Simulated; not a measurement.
# Sc4Pt2, r2SCAN with spin-orbit coupling: a self-consistent calculation at fixed positions

Program: an electronic-structure code (development build), plane waves with its own PAW datasets. The cell is a known structure type with other elements put in, at an estimated volume. It was generated, and needn't be a real material.

## Input

Lengths are in Å, energies in eV and positions fractional. Keys for the starting density, mixing and convergence are left out.

```yaml
crystal:
  lattice:
    - [0.0, 4.716071, 0.0]
    - [4.716071, 0.0, 0.0]
    - [2.358036, 2.358036, -5.015097]
  atoms:
    - { symbol: Sc, position: [0.39, 0.14, 0.72] }
    - { symbol: Sc, position: [0.14, 0.39, 0.22] }
    - { symbol: Sc, position: [0.61, 0.86, 0.28] }
    - { symbol: Sc, position: [0.86, 0.61, 0.78] }
    - { symbol: Pt, position: [0.625, 0.375, 0.25] }
    - { symbol: Pt, position: [0.375, 0.625, 0.75] }
kpoints:
  mp_grid: { grid: [4, 4, 4], shift: [0.0, 0.0, 0.0] }
magnetization:
  noncollinear: true
  spin_orbit: true
scf:
  occupations: { method: fermi_dirac }
hamiltonian:
  pseudopotentials: { kind: paw_fr }
  xc: r2scan
basis:
  ecutwfc: 500
```

## Result

- Free energy: -33582.9633 eV per cell, -5597.1605 eV per atom (its zero depends on the PAW datasets)
- Energy extrapolated to zero smearing: -33582.8818 eV per cell
- Valence electrons: 80
- k-points at the start of the run: 64 (the crystal's symmetry wasn't imposed)
- Spin: spinor wavefunctions, with every site's spin moment under 0.01 μB

Electrons near each atom are the smooth valence density's integral over a sphere (radii in Å: Sc 1.40, Pt 1.40). The spheres may overlap, only waves up to 11 Å⁻¹ are summed, and the values aren't ionic charges.

| Atom | Electrons |
|---|---|
| Sc 1 | 10.21 |
| Sc 2 | 10.21 |
| Sc 3 | 10.21 |
| Sc 4 | 10.21 |
| Pt 5 | 17.84 |
| Pt 6 | 17.84 |

Long-wave Fourier components of the smooth valence density, as its integral over the cell times exp(-iG·r), in electrons:

| h k l | d, Å | Re | Im |
|---|---|---|---|
| 0 1 1 | 4.268 | -21.9 | 0.00 |
| 1 0 1 | 4.268 | 21.9 | 0.00 |
| 0 1 0 | 4.268 | -21.9 | 0.00 |
| 1 0 0 | 4.268 | -21.9 | 0.00 |
| 1 1 2 | 2.777 | 3.03 | 0.00 |
| 1 -1 1 | 2.777 | 3.03 | 0.00 |
| 1 -1 -1 | 2.777 | -3.03 | 0.00 |
| 1 1 0 | 2.777 | -3.03 | 0.00 |
| 0 1 2 | 2.728 | 9.31 | 0.00 |
| 1 0 2 | 2.728 | 9.31 | 0.00 |
| 0 1 -1 | 2.728 | 9.31 | 0.00 |
| 1 0 -1 | 2.728 | -9.31 | 0.00 |
| 0 0 2 | 2.507 | -37.8 | 0.00 |
| 0 2 1 | 2.358 | 36.4 | 0.00 |

This state isn't known to be the ground state.
